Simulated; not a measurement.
# Ti2H2O2, HSE06: a self-consistent calculation at fixed positions

Program: an electronic-structure code (development build), plane waves with its own PAW datasets. The cell is a known structure type with other elements put in, at an estimated volume. It was generated, and needn't be a real material.

## Input

Lengths are in Å, energies in eV and positions fractional. Keys for the starting density, mixing and convergence are left out.

```yaml
crystal:
  lattice:
    - [3.2002, 0.0, 0.0]
    - [0.0, 2.854004, 0.0]
    - [0.0, 0.0, 6.780371]
  atoms:
    - { symbol: Ti, position: [0.0, 0.5, 0.122], spin: 1.0 }
    - { symbol: Ti, position: [0.5, 0.0, 0.878], spin: -1.0 }
    - { symbol: H, position: [0.0, 0.0, 0.32] }
    - { symbol: H, position: [0.5, 0.5, 0.68] }
    - { symbol: O, position: [0.0, 0.0, 0.935] }
    - { symbol: O, position: [0.5, 0.5, 0.065] }
kpoints:
  mp_grid: { grid: [6, 6, 3], shift: [0, 0, 0] }
magnetization:
  spin_polarized: true
scf:
  occupations: { method: fermi_dirac, width: 0.0129 }
hamiltonian:
  pseudopotentials: { kind: paw }
  xc: hse06
basis:
  ecutwfc: 420
```

## Result

- Free energy: -6162.3466 eV per cell, -1027.0578 eV per atom (its zero depends on the PAW datasets)
- Energy extrapolated to zero smearing: -6162.3466 eV per cell
- Valence electrons: 38
- k-points at the start of the run: 32
- Spin: collinear
- Total spin moment of the cell: about 0.0 μB

Electrons near each atom are the smooth valence density's integral over a sphere (radii in Å: Ti 1.40, H 0.66, O 0.95). The spheres may overlap, only waves up to 11 Å⁻¹ are summed, and the values aren't ionic charges. The spin moments are the program's own, from other spheres that don't overlap.

| Atom | Electrons | Spin moment, μB |
|---|---|---|
| Ti 1 | 13.74 | 0.49 |
| Ti 2 | 13.74 | -0.49 |
| H 3 | 0.67 | 0.00 |
| H 4 | 0.67 | 0.00 |
| O 5 | 6.32 | 0.04 |
| O 6 | 6.32 | -0.04 |

Long-wave Fourier components of the smooth valence density, as its integral over the cell times exp(-iG·r), in electrons:

| h k l | d, Å | Re | Im |
|---|---|---|---|
| 0 0 1 | 6.780 | 24.8 | 0.00 |
| 0 0 2 | 3.390 | 6.20 | 0.00 |
| 1 0 1 | 2.894 | 0.00 | -7.83 |
| 1 0 -1 | 2.894 | 0.00 | 7.83 |
| 0 1 1 | 2.631 | 0.00 | 11.0 |
| 0 1 -1 | 2.631 | 0.00 | -11.0 |
| 1 0 2 | 2.327 | 0.00 | -5.42 |
| 1 0 -2 | 2.327 | 0.00 | 5.42 |
| 0 0 3 | 2.260 | -3.88 | 0.00 |
| 0 1 2 | 2.183 | 0.00 | 16.7 |
| 0 1 -2 | 2.183 | 0.00 | -16.7 |
| 1 1 0 | 2.130 | -2.75 | 0.00 |
| 1 -1 0 | 2.130 | -2.75 | 0.00 |
| 1 1 1 | 2.032 | -1.65 | 0.00 |

This state isn't known to be the ground state. A hybrid can settle in a wrong state on a partly filled d or f shell, so these values are doubtful.
